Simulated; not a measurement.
# Nd2PbGeS4, PBE +U: a self-consistent calculation at fixed positions

Program: an electronic-structure code (development build), plane waves with its own PAW datasets. The cell is a known structure type with other elements put in, at an estimated volume. It was generated, and needn't be a real material.

## Input

Lengths are in Å, energies in eV and positions fractional. Keys for the starting density, mixing and convergence are left out.

```yaml
crystal:
  lattice:
    - [-3.43971245, 3.43971245, 4.11655089]
    - [3.43971245, -3.43971245, 4.11655089]
    - [3.43971245, 3.43971245, -4.11655089]
  atoms:
    - { symbol: Nd, position: [0.75, 0.25, 0.5], spin: 3.0 }
    - { symbol: Nd, position: [0.25, 0.75, 0.5], spin: 3.0 }
    - { symbol: Pb, position: [0.5, 0.5, 0.0] }
    - { symbol: Ge, position: [0.0, 0.0, 0.0] }
    - { symbol: S, position: [0.34781, 0.34781, 0.38182] }
    - { symbol: S, position: [0.65219, 0.03401, 0.0] }
    - { symbol: S, position: [0.96599, 0.96599, 0.61818] }
    - { symbol: S, position: [0.03401, 0.65219, 0.0] }
kpoints:
  mp_grid: { grid: [4, 4, 4], shift: [0.5, 0.5, 0.5] }
magnetization:
  spin_polarized: true
scf:
  occupations: { method: fermi_dirac }
hamiltonian:
  pseudopotentials: { kind: paw }
  xc: pbe
  hubbard:
    projectors: all-electron-ortho-atomic
    sites: [{ species: Nd, l: f, u: 4.81, j: 0.63 }]
basis:
  ecutwfc: 420
```

## Result

- Free energy: -34477.7162 eV per cell, -4309.7145 eV per atom (its zero depends on the PAW datasets)
- Energy extrapolated to zero smearing: -34477.6455 eV per cell
- Valence electrons: 80
- k-points at the start of the run: 32 (the crystal's symmetry wasn't imposed)
- Spin: collinear
- Total spin moment of the cell: about 6.4 μB

Electrons near each atom are the smooth valence density's integral over a sphere (radii in Å: Nd 1.40, Pb 1.40, Ge 1.40, S 1.32). The spheres may overlap, only waves up to 11 Å⁻¹ are summed, and the values aren't ionic charges. The spin moments are the program's own, from other spheres that don't overlap.

| Atom | Electrons | Spin moment, μB |
|---|---|---|
| Nd 1 | 11.63 | 2.98 |
| Nd 2 | 11.63 | 2.98 |
| Pb 3 | 11.87 | -0.01 |
| Ge 4 | 13.29 | 0.00 |
| S 5 | 5.51 | -0.01 |
| S 6 | 5.51 | -0.01 |
| S 7 | 5.51 | -0.01 |
| S 8 | 5.51 | -0.01 |

Long-wave Fourier components of the smooth valence density, as its integral over the cell times exp(-iG·r), in electrons:

| h k l | d, Å | Re | Im |
|---|---|---|---|
| 0 1 0 | 5.279 | 4.68 | 0.00 |
| 0 1 -1 | 5.279 | 4.68 | 0.00 |
| 1 0 0 | 5.279 | 4.68 | 0.00 |
| 1 0 -1 | 5.279 | 4.68 | 0.00 |
| 0 0 1 | 4.864 | 4.71 | 0.00 |
| 1 -1 0 | 4.864 | 4.71 | 0.00 |
| 1 1 -1 | 4.117 | -3.28 | 0.02 |
| 1 -1 1 | 3.440 | 24.4 | 0.00 |
| 1 -1 -1 | 3.440 | 24.4 | 0.00 |
| 0 2 -1 | 3.142 | 30.9 | -9.27 |
| 1 1 0 | 3.142 | 30.9 | 9.24 |
| 1 1 -2 | 3.142 | 30.9 | 9.24 |
| 2 0 -1 | 3.142 | 30.9 | -9.27 |
| 0 1 1 | 2.882 | 0.80 | 5.27 |

This state isn't known to be the ground state. An open f shell has many self-consistent states, and a run often ends in a higher one.
